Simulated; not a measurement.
# H2Ti2O4, r2SCAN: a self-consistent calculation at fixed positions

Program: an electronic-structure code (development build), plane waves with its own PAW datasets. The cell is a known structure type with other elements put in, at an estimated volume. It was generated, and needn't be a real material.

## Input

Lengths are in Å, energies in eV and positions fractional. Keys for the starting density, mixing and convergence are left out.

```yaml
crystal:
  lattice:
    - [3.14878829, 0.0, 0.0]
    - [1.57439414, -6.43649397, 0.0]
    - [0.0, 0.0, -3.98229166]
  atoms:
    - { symbol: H, position: [0.0, 0.0, 0.0] }
    - { symbol: H, position: [0.0, 0.0, 0.5] }
    - { symbol: Ti, position: [0.325, 0.35, 0.75] }
    - { symbol: Ti, position: [0.675, 0.65, 0.25] }
    - { symbol: O, position: [0.706, 0.588, 0.75] }
    - { symbol: O, position: [0.294, 0.412, 0.25] }
    - { symbol: O, position: [0.925, 0.15, 0.75] }
    - { symbol: O, position: [0.075, 0.85, 0.25] }
kpoints:
  mp_grid: { grid: [6, 3, 5], shift: [0.5, 0.0, 0.0] }
magnetization:
  spin_polarized: true
scf:
  occupations: { method: fermi_dirac }
hamiltonian:
  pseudopotentials: { kind: paw }
  xc: r2scan
basis:
  ecutwfc: 500
```

## Result

- Free energy: -7321.7821 eV per cell, -915.2228 eV per atom (its zero depends on the PAW datasets)
- Energy extrapolated to zero smearing: -7321.7317 eV per cell
- Valence electrons: 50
- k-points at the start of the run: 27
- Spin: collinear
- Total spin moment of the cell: about 2.0 μB

Electrons near each atom are the smooth valence density's integral over a sphere (radii in Å: H 0.66, Ti 1.40, O 0.95). The spheres may overlap, only waves up to 11 Å⁻¹ are summed, and the values aren't ionic charges. The spin moments are the program's own, from other spheres that don't overlap.

| Atom | Electrons | Spin moment, μB |
|---|---|---|
| H 1 | 0.56 | 0.01 |
| H 2 | 0.56 | 0.01 |
| Ti 3 | 11.29 | 0.70 |
| Ti 4 | 11.29 | 0.70 |
| O 5 | 5.76 | -0.01 |
| O 6 | 5.76 | -0.01 |
| O 7 | 5.74 | 0.00 |
| O 8 | 5.74 | 0.00 |

Long-wave Fourier components of the smooth valence density, as its integral over the cell times exp(-iG·r), in electrons:

| h k l | d, Å | Re | Im |
|---|---|---|---|
| 0 1 0 | 6.436 | -13.6 | 0.00 |
| 0 1 1 | 3.386 | 15.4 | 0.00 |
| 0 1 -1 | 3.386 | -15.4 | 0.00 |
| 0 2 0 | 3.218 | -2.28 | 0.00 |
| 1 2 0 | 2.539 | 20.3 | 0.00 |
| 1 -1 0 | 2.539 | 20.3 | 0.00 |
| 0 2 1 | 2.503 | 2.73 | 0.00 |
| 0 2 -1 | 2.503 | -2.73 | 0.00 |
| 1 0 1 | 2.426 | -0.07 | 0.00 |
| 1 0 -1 | 2.426 | 0.07 | 0.00 |
| 1 1 1 | 2.426 | 0.07 | 0.00 |
| 1 1 -1 | 2.426 | -0.07 | 0.00 |
| 0 3 0 | 2.146 | 4.96 | 0.00 |
| 1 2 1 | 2.141 | 3.68 | 0.00 |

This state isn't known to be the ground state.
